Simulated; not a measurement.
# Cl10Pa2, PBE: a self-consistent calculation at fixed positions

Program: an electronic-structure code (development build), plane waves with its own PAW datasets. The cell is disordered. It was generated, and needn't be a real material.

## Input

Lengths are in Å, energies in eV and positions fractional. Keys for the starting density, mixing and convergence are left out.

```yaml
crystal:
  lattice:
    - [7.31044, 0.47741, -0.141072]
    - [-0.594906, 6.353347, 0.051797]
    - [0.18641, -0.988146, 8.948082]
  atoms:
    - { symbol: Cl, position: [0.33073, 0.420523, 0.939723] }
    - { symbol: Cl, position: [0.635776, 0.90061, 0.421113] }
    - { symbol: Cl, position: [0.372556, 0.232208, 0.514786] }
    - { symbol: Cl, position: [0.229837, 0.717319, 0.196793] }
    - { symbol: Cl, position: [0.506019, 0.383389, 0.23383] }
    - { symbol: Cl, position: [0.246925, 0.00901, 0.769375] }
    - { symbol: Cl, position: [0.477473, 0.983331, 0.037397] }
    - { symbol: Cl, position: [0.770028, 0.693971, 0.128628] }
    - { symbol: Cl, position: [0.540517, 0.705284, 0.759771] }
    - { symbol: Cl, position: [0.265809, 0.67626, 0.517363] }
    - { symbol: Pa, position: [0.98674, 0.217007, 0.242511] }
    - { symbol: Pa, position: [0.786757, 0.218094, 0.772733] }
kpoints:
  mp_grid: { grid: [3, 3, 2], shift: [0.0, 0.0, 0.5] }
magnetization:
  spin_polarized: false
scf:
  occupations: { method: fermi_dirac }
  lower_state_search: "off"
hamiltonian:
  pseudopotentials: { kind: paw }
  xc: pbe
basis:
  ecutwfc: 420
```

## Result

- Free energy: -38085.5906 eV per cell, -3173.7992 eV per atom (its zero depends on the PAW datasets)
- Energy extrapolated to zero smearing: -38084.9265 eV per cell
- Valence electrons: 96
- k-points at the start of the run: 9
- Spin: not polarised

Electrons near each atom are the smooth valence density's integral over a sphere (radii in Å: Cl 1.28, Pa 1.40). The spheres may overlap, only waves up to 11 Å⁻¹ are summed, and the values aren't ionic charges.

| Atom | Electrons |
|---|---|
| Cl 1 | 6.00 |
| Cl 2 | 6.00 |
| Cl 3 | 5.98 |
| Cl 4 | 6.00 |
| Cl 5 | 5.98 |
| Cl 6 | 5.98 |
| Cl 7 | 5.98 |
| Cl 8 | 6.02 |
| Cl 9 | 6.01 |
| Cl 10 | 5.95 |
| Pa 11 | 9.42 |
| Pa 12 | 9.45 |

Long-wave Fourier components of the smooth valence density, as its integral over the cell times exp(-iG·r), in electrons:

| h k l | d, Å | Re | Im |
|---|---|---|---|
| 0 0 1 | 8.956 | 4.33 | -5.45 |
| 1 0 0 | 7.324 | -16.6 | -6.05 |
| 0 1 0 | 6.345 | 4.02 | -4.82 |
| 1 0 -1 | 5.694 | 0.14 | 9.57 |
| 1 0 1 | 5.646 | 0.68 | -2.85 |
| 0 1 -1 | 5.450 | -5.51 | -5.74 |
| 0 1 1 | 4.942 | 0.20 | 4.35 |
| 1 -1 0 | 4.866 | -2.24 | 11.6 |
| 1 1 0 | 4.728 | 4.44 | -3.84 |
| 0 0 2 | 4.478 | -12.8 | -2.61 |
| 1 -1 1 | 4.414 | 2.98 | -6.05 |
| 1 1 -1 | 4.331 | -6.54 | -7.66 |
| 1 -1 -1 | 4.150 | 0.17 | 1.21 |
| 1 1 1 | 4.046 | 3.63 | 0.25 |

This state isn't known to be the ground state.
